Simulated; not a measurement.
# Zn3Ag3F9, a composed functional: a self-consistent calculation at fixed positions

Program: an electronic-structure code (development build), plane waves with its own PAW datasets. The cell is a slab in vacuum. It was generated, and needn't be a real material.

## Input

Lengths are in Å, energies in eV and positions fractional. Keys for the starting density, mixing and convergence are left out.

```yaml
crystal:
  lattice:
    - [8.638098, 0.0, 0.0]
    - [-0.009944, 3.859104, 0.0]
    - [0.0, 0.0, 21.36727184]
  atoms:
    - { symbol: Zn, position: [0.394061, 0.486567, 0.39780465] }
    - { symbol: Zn, position: [0.991757, 0.504098, 0.48120499] }
    - { symbol: Zn, position: [0.598593, 0.506065, 0.56102913] }
    - { symbol: Ag, position: [0.70007, 0.979848, 0.44010901] }
    - { symbol: Ag, position: [0.297644, 0.004253, 0.52264904] }
    - { symbol: Ag, position: [0.896661, 0.004357, 0.60071625] }
    - { symbol: F, position: [0.395584, 0.014253, 0.40035558] }
    - { symbol: F, position: [0.997253, 0.013023, 0.47954199] }
    - { symbol: F, position: [0.602877, 0.002224, 0.55943637] }
    - { symbol: F, position: [0.898851, 0.504259, 0.39958683] }
    - { symbol: F, position: [0.493724, 0.487461, 0.4804165] }
    - { symbol: F, position: [0.100658, 0.473717, 0.55944584] }
    - { symbol: F, position: [0.203637, 0.516499, 0.43968122] }
    - { symbol: F, position: [0.799994, 0.508737, 0.52210444] }
    - { symbol: F, position: [0.396391, 0.509139, 0.60219536] }
kpoints:
  mp_grid: { grid: [2, 5, 1], shift: [0.0, 0.0, 0.0] }
magnetization:
  spin_polarized: false
scf:
  occupations: { method: fermi_dirac }
  lower_state_search: "off"
hamiltonian:
  pseudopotentials: { kind: paw }
  xc: { exchange: { rpw86: 0.69, b88: 0.31 }, correlation: lda }
efield:
  axis: 3
  dipole_correction: true
basis:
  ecutwfc: 420
```

## Result

- Free energy: -40575.0432 eV per cell, -2705.0029 eV per atom (its zero depends on the PAW datasets)
- Energy extrapolated to zero smearing: -40575.0272 eV per cell
- Valence electrons: 156
- k-points at the start of the run: 6
- Spin: not polarised

Electrons near each atom are the smooth valence density's integral over a sphere (radii in Å: Zn 1.40, Ag 1.40, F 0.96). The spheres may overlap, only waves up to 11 Å⁻¹ are summed, and the values aren't ionic charges.

| Atom | Electrons |
|---|---|
| Zn 1 | 11.79 |
| Zn 2 | 12.34 |
| Zn 3 | 11.97 |
| Ag 4 | 17.70 |
| Ag 5 | 17.70 |
| Ag 6 | 17.67 |
| F 7 | 6.74 |
| F 8 | 6.77 |
| F 9 | 6.75 |
| F 10 | 6.67 |
| F 11 | 6.76 |
| F 12 | 6.68 |
| F 13 | 6.75 |
| F 14 | 6.78 |
| F 15 | 6.66 |

Long-wave Fourier components of the smooth valence density, as its integral over the cell times exp(-iG·r), in electrons:

| h k l | d, Å | Re | Im |
|---|---|---|---|
| 0 0 1 | 21.367 | -141 | 0.52 |
| 0 0 2 | 10.684 | 100 | -0.90 |
| 1 0 0 | 8.638 | -4.34 | 6.29 |
| 1 0 1 | 8.008 | -1.42 | 0.69 |
| 1 0 -1 | 8.008 | 8.31 | -11.3 |
| 0 0 3 | 7.122 | -49.6 | 1.15 |
| 1 0 2 | 6.717 | 5.96 | -5.78 |
| 1 0 -2 | 6.717 | -7.83 | 10.9 |
| 1 0 3 | 5.495 | -7.30 | 6.58 |
| 1 0 -3 | 5.495 | 2.08 | -4.01 |
| 0 0 4 | 5.342 | 4.52 | -1.39 |
| 1 0 4 | 4.543 | 5.29 | -3.18 |
| 1 0 -4 | 4.543 | 7.51 | -7.82 |
| 2 0 0 | 4.319 | 5.22 | 22.7 |

This state isn't known to be the ground state.
